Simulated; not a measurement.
# PtCoF6, r2SCAN: a self-consistent calculation at fixed positions

Program: an electronic-structure code (development build), plane waves with its own PAW datasets. The cell is strained, with displaced atoms. It was generated, and needn't be a real material. It carries a charge of -1 e.

## Input

Lengths are in Å, energies in eV and positions fractional. Keys for the starting density, mixing and convergence are left out.

```yaml
crystal:
  lattice:
    - [4.962742, -0.002145, -0.041957]
    - [-2.483229, 4.31234, 0.011514]
    - [-0.03739, -2.884237, 4.575395]
  atoms:
    - { symbol: Pt, position: [0.00591, 0.04239, 0.012946] }
    - { symbol: Co, position: [0.459418, 0.938655, 0.53416] }
    - { symbol: F, position: [0.267111, 0.917662, 0.734979] }
    - { symbol: F, position: [0.894273, 0.132727, 0.754889] }
    - { symbol: F, position: [0.694088, 0.523931, 0.78279] }
    - { symbol: F, position: [0.750797, 0.119899, 0.270681] }
    - { symbol: F, position: [0.184651, 0.876036, 0.268827] }
    - { symbol: F, position: [0.320608, 0.44096, 0.218721] }
kpoints:
  mp_grid: { grid: [5, 5, 4], shift: [0.0, 0.0, 0.0] }
magnetization:
  spin_polarized: true
scf:
  occupations: { method: fermi_dirac }
hamiltonian:
  pseudopotentials: { kind: paw }
  xc: r2scan
total_charge: -1
basis:
  ecutwfc: 500
```

## Result

- Free energy: -22508.5722 eV per cell, -2813.5715 eV per atom (its zero depends on the PAW datasets)
- Energy extrapolated to zero smearing: -22508.5710 eV per cell
- Valence electrons: 78
- k-points at the start of the run: 51
- Spin: collinear
- Total spin moment of the cell: about 2.0 μB

Electrons near each atom are the smooth valence density's integral over a sphere (radii in Å: Pt 1.40, Co 1.39, F 0.96). The spheres may overlap, only waves up to 11 Å⁻¹ are summed, and the values aren't ionic charges. The spin moments are the program's own, from other spheres that don't overlap.

| Atom | Electrons | Spin moment, μB |
|---|---|---|
| Pt 1 | 19.07 | -0.29 |
| Co 2 | 19.18 | 1.95 |
| F 3 | 7.20 | 0.06 |
| F 4 | 6.92 | -0.04 |
| F 5 | 6.84 | 0.02 |
| F 6 | 6.80 | -0.06 |
| F 7 | 6.82 | 0.03 |
| F 8 | 7.28 | 0.04 |

Long-wave Fourier components of the smooth valence density, as the integral over the cell of the density times exp(-iG·r), in electrons:

| h k l | d, Å | Re | Im |
|---|---|---|---|
| 0 0 1 | 4.569 | 0.36 | 1.98 |
| 1 -1 0 | 4.120 | -3.18 | 3.48 |
| 0 1 -1 | 4.118 | -0.95 | -11.2 |
| 1 0 0 | 4.082 | 1.62 | -5.51 |
| 1 0 -1 | 3.670 | 31.6 | 5.22 |
| 0 1 0 | 3.642 | 30.8 | -0.77 |
| 1 -1 1 | 3.624 | 34.2 | -0.53 |
| 1 -1 -1 | 2.697 | 17.3 | 2.88 |
| 0 1 -2 | 2.688 | 12.1 | 8.84 |
| 1 0 1 | 2.658 | 13.5 | 1.78 |
| 1 -2 1 | 2.488 | 7.67 | -0.01 |
| 1 1 -1 | 2.486 | -1.12 | 7.22 |
| 2 -1 0 | 2.481 | 9.72 | 5.95 |
| 1 0 -2 | 2.329 | 2.64 | -5.55 |

This state isn't known to be the ground state.
